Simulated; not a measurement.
# Nd2As6, PBE: a self-consistent calculation at fixed positions

Program: an electronic-structure code (development build), plane waves with its own PAW datasets. The cell is a known structure type with other elements put in, then strained and with its atoms displaced. It was generated, and needn't be a real material.

## Input

Lengths are in Å, energies in eV and positions fractional. Keys for the starting density, mixing and convergence are left out.

```yaml
crystal:
  lattice:
    - [5.94853, -0.004882, -0.013126]
    - [1.459049, 5.738449, -0.014202]
    - [0.996411, 1.825079, 5.599797]
  atoms:
    - { symbol: Nd, position: [0.378042, 0.383888, 0.36636] }
    - { symbol: Nd, position: [0.657874, 0.656538, 0.683754] }
    - { symbol: As, position: [0.00565, 0.225036, 0.955392] }
    - { symbol: As, position: [0.995996, 0.779161, 0.971967] }
    - { symbol: As, position: [0.140084, 0.811417, 0.54958] }
    - { symbol: As, position: [0.88949, 0.155483, 0.442231] }
    - { symbol: As, position: [0.398347, 0.175904, 0.901496] }
    - { symbol: As, position: [0.574094, 0.78667, 0.048916] }
kpoints:
  mp_grid: { grid: [3, 4, 3], shift: [0.5, 0.0, 0.5] }
magnetization:
  spin_polarized: false
scf:
  occupations: { method: fermi_dirac }
  lower_state_search: "off"
hamiltonian:
  pseudopotentials: { kind: paw }
  xc: pbe
basis:
  ecutwfc: 420
```

## Result

- Free energy: -43797.9369 eV per cell, -5474.7421 eV per atom (its zero depends on the PAW datasets)
- Energy extrapolated to zero smearing: -43797.3100 eV per cell
- Valence electrons: 118
- k-points at the start of the run: 19
- Spin: not polarised

Electrons near each atom are the smooth valence density's integral over a sphere (radii in Å: Nd 1.40, As 1.40). The spheres may overlap, only waves up to 11 Å⁻¹ are summed, and the values aren't ionic charges.

| Atom | Electrons |
|---|---|
| Nd 1 | 11.53 |
| Nd 2 | 11.68 |
| As 3 | 14.09 |
| As 4 | 14.02 |
| As 5 | 14.33 |
| As 6 | 14.19 |
| As 7 | 14.39 |
| As 8 | 14.52 |

Long-wave Fourier components of the smooth valence density, as its integral over the cell times exp(-iG·r), in electrons:

| h k l | d, Å | Re | Im |
|---|---|---|---|
| 1 0 0 | 5.743 | 8.62 | -2.19 |
| 0 0 1 | 5.606 | 12.4 | 10.8 |
| 0 1 0 | 5.460 | 11.5 | 4.09 |
| 0 1 1 | 4.702 | -0.72 | 5.26 |
| 1 1 0 | 4.438 | 5.06 | -2.99 |
| 1 0 1 | 4.205 | -4.61 | 4.40 |
| 1 1 1 | 4.193 | -26.0 | -14.8 |
| 1 0 -1 | 3.842 | -4.46 | -0.42 |
| 1 -1 0 | 3.605 | 18.5 | 1.51 |
| 0 1 -1 | 3.420 | 11.6 | -0.23 |
| 1 -1 -1 | 3.258 | -8.96 | -1.37 |
| 1 1 -1 | 3.038 | -33.1 | 0.22 |
| 0 1 2 | 2.880 | 50.2 | 7.66 |
| 2 0 0 | 2.872 | 25.9 | 1.86 |

This state isn't known to be the ground state.
